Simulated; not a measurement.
# Si, PBE: a self-consistent calculation at fixed positions

Program: an electronic-structure code (development build), plane waves with its own PAW datasets. The system is an isolated atom, molecule or cluster in a periodic box.

## Input

Lengths are in Å, energies in eV and positions fractional. Keys for the starting density, mixing and convergence are left out.

```yaml
crystal:
  lattice:
    - [5.803096, 0.0, 0.0]
    - [0.0, 5.270889, 0.0]
    - [0.0, 0.0, 6.361269]
  atoms:
    - { symbol: Si, position: [0.277548, 0.141602, 0.189796] }
kpoints:
  mp_grid: { grid: [1, 1, 1], shift: [0.0, 0.0, 0.0] }
magnetization:
  spin_polarized: false
scf:
  occupations: { method: fermi_dirac }
  lower_state_search: "off"
hamiltonian:
  pseudopotentials: { kind: paw }
  xc: pbe
basis:
  ecutwfc: 420
```

## Result

- Free energy: -630.5716 eV per cell, -630.5716 eV per atom (its zero depends on the PAW datasets)
- Energy extrapolated to zero smearing: -630.3909 eV per cell
- Valence electrons: 4
- k-points at the start of the run: 1
- Spin: not polarised

Electrons near each atom are the smooth valence density's integral over a sphere (radii in Å: Si 1.40). The spheres may overlap, only waves up to 11 Å⁻¹ are summed, and the values aren't ionic charges.

| Atom | Electrons |
|---|---|
| Si 1 | 2.56 |

Long-wave Fourier components of the smooth valence density, as its integral over the cell times exp(-iG·r), in electrons:

| h k l | d, Å | Re | Im |
|---|---|---|---|
| 0 0 1 | 6.361 | 1.04 | -2.62 |
| 1 0 0 | 5.803 | -0.47 | -2.67 |
| 0 1 0 | 5.271 | 1.65 | -2.04 |
| 1 0 1 | 4.287 | -1.90 | -0.40 |
| 1 0 -1 | 4.287 | 1.65 | -1.02 |
| 0 1 1 | 4.059 | -0.92 | -1.64 |
| 0 1 -1 | 4.059 | 1.80 | 0.56 |
| 1 1 0 | 3.902 | -1.58 | -0.88 |
| 1 -1 0 | 3.902 | 1.19 | -1.37 |
| 1 1 1 | 3.326 | -1.01 | 0.82 |
| 1 1 -1 | 3.326 | 0.17 | -1.29 |
| 1 -1 1 | 3.326 | -0.60 | -1.16 |
| 1 -1 -1 | 3.326 | 1.23 | 0.43 |
| 0 0 2 | 3.181 | -0.70 | -0.66 |

This state isn't known to be the ground state.
